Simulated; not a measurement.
# Co8Pt16Cr8, r2SCAN: a self-consistent calculation at fixed positions

Program: an electronic-structure code (development build), plane waves with its own PAW datasets. The cell is strained, with displaced atoms. It was generated, and needn't be a real material.

## Input

Lengths are in Å, energies in eV and positions fractional. Keys for the starting density, mixing and convergence are left out.

```yaml
crystal:
  lattice:
    - [7.407043, 0.003512, 0.078086]
    - [0.003512, 7.329133, 0.091164]
    - [3.780115, 0.091178, 7.561854]
  atoms:
    - { symbol: Co, position: [0.246924, 0.253833, 0.998896] }
    - { symbol: Co, position: [0.993993, 0.256179, 0.493269] }
    - { symbol: Co, position: [0.252506, 0.756951, 0.002779] }
    - { symbol: Co, position: [0.993726, 0.747167, 0.496313] }
    - { symbol: Co, position: [0.740463, 0.25845, 0.012123] }
    - { symbol: Co, position: [0.49554, 0.259785, 0.501968] }
    - { symbol: Co, position: [0.745114, 0.754382, 0.996319] }
    - { symbol: Co, position: [0.507596, 0.754855, 0.490567] }
    - { symbol: Pt, position: [0.375505, 0.254085, 0.251789] }
    - { symbol: Pt, position: [0.139735, 0.263525, 0.734019] }
    - { symbol: Pt, position: [0.368732, 0.743863, 0.257079] }
    - { symbol: Pt, position: [0.128995, 0.744773, 0.744708] }
    - { symbol: Pt, position: [0.868183, 0.256238, 0.247921] }
    - { symbol: Pt, position: [0.621622, 0.258868, 0.752979] }
    - { symbol: Pt, position: [0.873919, 0.747346, 0.24846] }
    - { symbol: Pt, position: [0.628833, 0.741512, 0.744212] }
    - { symbol: Pt, position: [0.115795, 0.004058, 0.252489] }
    - { symbol: Pt, position: [0.124743, 0.514589, 0.248696] }
    - { symbol: Pt, position: [0.628221, 0.99405, 0.24878] }
    - { symbol: Pt, position: [0.375832, 0.003007, 0.754794] }
    - { symbol: Pt, position: [0.626454, 0.50181, 0.246688] }
    - { symbol: Pt, position: [0.376781, 0.507223, 0.751747] }
    - { symbol: Pt, position: [0.87473, 0.991384, 0.757479] }
    - { symbol: Pt, position: [0.869281, 0.499389, 0.751044] }
    - { symbol: Cr, position: [0.990077, 0.002335, 0.007104] }
    - { symbol: Cr, position: [0.99694, 0.489222, 0.008142] }
    - { symbol: Cr, position: [0.503236, 0.00705, 0.988704] }
    - { symbol: Cr, position: [0.247483, 0.993664, 0.510422] }
    - { symbol: Cr, position: [0.495112, 0.507303, 0.994598] }
    - { symbol: Cr, position: [0.25389, 0.499715, 0.489688] }
    - { symbol: Cr, position: [0.737575, 0.999441, 0.499433] }
    - { symbol: Cr, position: [0.740312, 0.489918, 0.504904] }
kpoints:
  mp_grid: { grid: [3, 3, 3], shift: [0.0, 0.5, 0.5] }
magnetization:
  spin_polarized: false
scf:
  occupations: { method: fermi_dirac }
  lower_state_search: "off"
hamiltonian:
  pseudopotentials: { kind: paw }
  xc: r2scan
basis:
  ecutwfc: 500
```

## Result

- Free energy: -268697.4377 eV per cell, -8396.7949 eV per atom (its zero depends on the PAW datasets)
- Energy extrapolated to zero smearing: -268696.4820 eV per cell
- Valence electrons: 536
- k-points at the start of the run: 14
- Spin: not polarised

Electrons near each atom are the smooth valence density's integral over a sphere (radii in Å: Co 1.39, Pt 1.40, Cr 1.40). The spheres may overlap, only waves up to 11 Å⁻¹ are summed, and the values aren't ionic charges.

| Atom | Electrons |
|---|---|
| Co 1 | 17.02 |
| Co 2 | 16.95 |
| Co 3 | 17.04 |
| Co 4 | 17.05 |
| Co 5 | 17.05 |
| Co 6 | 17.11 |
| Co 7 | 17.04 |
| Co 8 | 17.11 |
| Pt 9 | 17.38 |
| Pt 10 | 17.37 |
| Pt 11 | 17.47 |
| Pt 12 | 17.39 |
| Pt 13 | 17.50 |
| Pt 14 | 17.47 |
| Pt 15 | 17.51 |
| Pt 16 | 17.51 |
| Pt 17 | 17.35 |
| Pt 18 | 17.50 |
| Pt 19 | 17.43 |
| Pt 20 | 17.39 |
| Pt 21 | 17.51 |
| Pt 22 | 17.52 |
| Pt 23 | 17.33 |
| Pt 24 | 17.44 |
| Cr 25 | 13.66 |
| Cr 26 | 13.74 |
| Cr 27 | 13.67 |
| Cr 28 | 13.63 |
| Cr 29 | 13.78 |
| Cr 30 | 13.83 |
| Cr 31 | 13.66 |
| Cr 32 | 13.81 |

Long-wave Fourier components of the smooth valence density, as its integral over the cell times exp(-iG·r), in electrons:

| h k l | d, Å | Re | Im |
|---|---|---|---|
| 0 0 1 | 7.520 | -1.14 | -2.45 |
| 0 1 0 | 7.327 | -7.09 | 1.90 |
| 1 0 1 | 6.699 | 2.09 | -3.45 |
| 1 0 0 | 6.590 | -4.39 | 2.87 |
| 0 1 1 | 5.313 | 1.83 | -0.95 |
| 0 1 -1 | 5.185 | 1.68 | -1.03 |
| 1 1 1 | 4.973 | 2.35 | -3.80 |
| 1 -1 0 | 4.925 | 1.52 | -0.51 |
| 1 -1 1 | 4.917 | 4.06 | 3.58 |
| 1 1 0 | 4.875 | 0.76 | 2.43 |
| 1 0 2 | 4.192 | -0.43 | -5.01 |
| 1 0 -1 | 4.112 | -2.08 | 6.63 |
| 0 0 2 | 3.760 | -9.90 | -0.18 |
| 2 0 1 | 3.703 | -26.2 | -0.10 |

This state isn't known to be the ground state.
